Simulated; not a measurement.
# Na2MgC2O6, PBEsol: a self-consistent calculation at fixed positions

Program: an electronic-structure code (development build), plane waves with its own PAW datasets. The cell is strained, with displaced atoms. It was generated, and needn't be a real material.

## Input

Lengths are in Å, energies in eV and positions fractional. Keys for the starting density, mixing and convergence are left out.

```yaml
crystal:
  lattice:
    - [2.466065, 4.289152, 0.00356]
    - [-2.544792, 4.334605, -0.042603]
    - [0.077334, -2.89953, 5.413999]
  atoms:
    - { symbol: Na, position: [0.202107, 0.188297, 0.595023] }
    - { symbol: Na, position: [0.820201, 0.781543, 0.403741] }
    - { symbol: Mg, position: [0.01747, 0.993634, 0.003668] }
    - { symbol: C, position: [0.607685, 0.55049, 0.769995] }
    - { symbol: C, position: [0.437847, 0.387421, 0.217818] }
    - { symbol: O, position: [0.803058, 0.298439, 0.76588] }
    - { symbol: O, position: [0.690119, 0.771863, 0.76375] }
    - { symbol: O, position: [0.285973, 0.665804, 0.76621] }
    - { symbol: O, position: [0.227986, 0.676417, 0.237923] }
    - { symbol: O, position: [0.334761, 0.213644, 0.230461] }
    - { symbol: O, position: [0.692783, 0.350961, 0.236582] }
kpoints:
  mp_grid: { grid: [4, 4, 4], shift: [0.5, 0.0, 0.5] }
magnetization:
  spin_polarized: false
scf:
  occupations: { method: fermi_dirac }
  lower_state_search: "off"
hamiltonian:
  pseudopotentials: { kind: paw }
  xc: pbesol
basis:
  ecutwfc: 420
```

## Result

- Free energy: -8725.9694 eV per cell, -793.2699 eV per atom (its zero depends on the PAW datasets)
- Energy extrapolated to zero smearing: -8725.9694 eV per cell
- Valence electrons: 72
- k-points at the start of the run: 32
- Spin: not polarised

Electrons near each atom are the smooth valence density's integral over a sphere (radii in Å: Na 1.40, Mg 1.40, C 1.06, O 0.95). The spheres may overlap, only waves up to 11 Å⁻¹ are summed, and the values aren't ionic charges.

| Atom | Electrons |
|---|---|
| Na 1 | 8.34 |
| Na 2 | 8.38 |
| Mg 3 | 9.45 |
| C 4 | 5.92 |
| C 5 | 6.79 |
| O 6 | 6.19 |
| O 7 | 5.85 |
| O 8 | 5.85 |
| O 9 | 5.99 |
| O 10 | 6.04 |
| O 11 | 6.22 |

Long-wave Fourier components of the smooth valence density, as the integral over the cell of the density times exp(-iG·r), in electrons:

| h k l | d, Å | Re | Im |
|---|---|---|---|
| 0 0 1 | 5.400 | -0.27 | -0.24 |
| 0 1 0 | 4.194 | -0.03 | 0.13 |
| 1 1 -1 | 4.176 | 3.14 | 0.06 |
| 1 0 0 | 4.166 | 3.64 | -0.83 |
| 0 1 -1 | 3.877 | 6.63 | -1.23 |
| 1 1 0 | 3.792 | 6.90 | -0.33 |
| 1 0 -1 | 3.779 | 6.17 | -2.53 |
| 1 1 -2 | 2.965 | -0.11 | -0.90 |
| 1 0 1 | 2.965 | -1.02 | 1.06 |
| 0 1 1 | 2.939 | 0.26 | 0.43 |
| 0 0 2 | 2.700 | -16.8 | -0.51 |
| 0 1 -2 | 2.628 | 30.0 | 2.12 |
| 1 1 1 | 2.579 | 27.1 | -0.20 |
| 1 0 -2 | 2.573 | 27.4 | -2.58 |

This state isn't known to be the ground state.
